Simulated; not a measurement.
# Zn8Sb8, a composed functional: a self-consistent calculation at fixed positions

Program: an electronic-structure code (development build), plane waves with its own PAW datasets. The cell is strained, with displaced atoms. It was generated, and needn't be a real material.

## Input

Lengths are in Å, energies in eV and positions fractional. Keys for the starting density, mixing and convergence are left out.

```yaml
crystal:
  lattice:
    - [6.226148, -0.005126, 0.002701]
    - [-0.006382, 7.76678, -0.015365]
    - [0.003526, -0.016107, 8.167279]
  atoms:
    - { symbol: Zn, position: [0.44496, 0.105224, 0.856283] }
    - { symbol: Zn, position: [0.065421, 0.886703, 0.372131] }
    - { symbol: Zn, position: [0.965109, 0.400044, 0.139398] }
    - { symbol: Zn, position: [0.558936, 0.620425, 0.638336] }
    - { symbol: Zn, position: [0.547377, 0.875764, 0.136968] }
    - { symbol: Zn, position: [0.971062, 0.098582, 0.652963] }
    - { symbol: Zn, position: [0.039259, 0.609865, 0.856867] }
    - { symbol: Zn, position: [0.419055, 0.385199, 0.364777] }
    - { symbol: Sb, position: [0.144958, 0.107398, 0.091314] }
    - { symbol: Sb, position: [0.331851, 0.917218, 0.614402] }
    - { symbol: Sb, position: [0.657899, 0.423778, 0.894057] }
    - { symbol: Sb, position: [0.854126, 0.583144, 0.393382] }
    - { symbol: Sb, position: [0.853676, 0.918742, 0.895744] }
    - { symbol: Sb, position: [0.639462, 0.07609, 0.400632] }
    - { symbol: Sb, position: [0.354083, 0.583845, 0.108568] }
    - { symbol: Sb, position: [0.160256, 0.421115, 0.604438] }
kpoints:
  mp_grid: { grid: [3, 3, 3], shift: [0.5, 0.0, 0.0] }
magnetization:
  spin_polarized: false
scf:
  occupations: { method: fermi_dirac, width: 0.0341 }
  lower_state_search: "off"
hamiltonian:
  pseudopotentials: { kind: paw }
  xc:
    exchange: { pbe: { weight: 1.0, kappa: 0.953, mu: 0.2288 } }
    correlation: lyp
basis:
  ecutwfc: 420
```

## Result

- Free energy: -78532.3920 eV per cell, -4908.2745 eV per atom (its zero depends on the PAW datasets)
- Energy extrapolated to zero smearing: -78532.3911 eV per cell
- Valence electrons: 216
- k-points at the start of the run: 14
- Spin: not polarised

Electrons near each atom are the smooth valence density's integral over a sphere (radii in Å: Zn 1.40, Sb 1.40). The spheres may overlap, only waves up to 11 Å⁻¹ are summed, and the values aren't ionic charges.

| Atom | Electrons |
|---|---|
| Zn 1 | 11.23 |
| Zn 2 | 11.17 |
| Zn 3 | 11.29 |
| Zn 4 | 11.21 |
| Zn 5 | 11.20 |
| Zn 6 | 11.26 |
| Zn 7 | 11.23 |
| Zn 8 | 11.24 |
| Sb 9 | 13.21 |
| Sb 10 | 13.30 |
| Sb 11 | 13.17 |
| Sb 12 | 13.20 |
| Sb 13 | 13.23 |
| Sb 14 | 13.12 |
| Sb 15 | 13.22 |
| Sb 16 | 13.22 |

Long-wave Fourier components of the smooth valence density, as its integral over the cell times exp(-iG·r), in electrons:

| h k l | d, Å | Re | Im |
|---|---|---|---|
| 0 0 1 | 8.167 | 0.32 | 3.34 |
| 0 1 0 | 7.767 | -1.06 | 2.19 |
| 1 0 0 | 6.226 | 2.53 | -5.86 |
| 0 1 -1 | 5.639 | -0.53 | -6.29 |
| 0 1 1 | 5.617 | -1.50 | 2.54 |
| 1 0 1 | 4.954 | -0.16 | 5.29 |
| 1 0 -1 | 4.949 | 2.18 | 1.57 |
| 1 -1 0 | 4.862 | 3.69 | 0.38 |
| 1 1 0 | 4.854 | -5.75 | -2.35 |
| 1 -1 1 | 4.183 | 5.07 | 5.20 |
| 1 1 -1 | 4.176 | -3.76 | -7.37 |
| 1 -1 -1 | 4.172 | -5.22 | 1.31 |
| 1 1 1 | 4.169 | 1.27 | -0.48 |
| 0 0 2 | 4.084 | 8.28 | 0.52 |

This state isn't known to be the ground state.
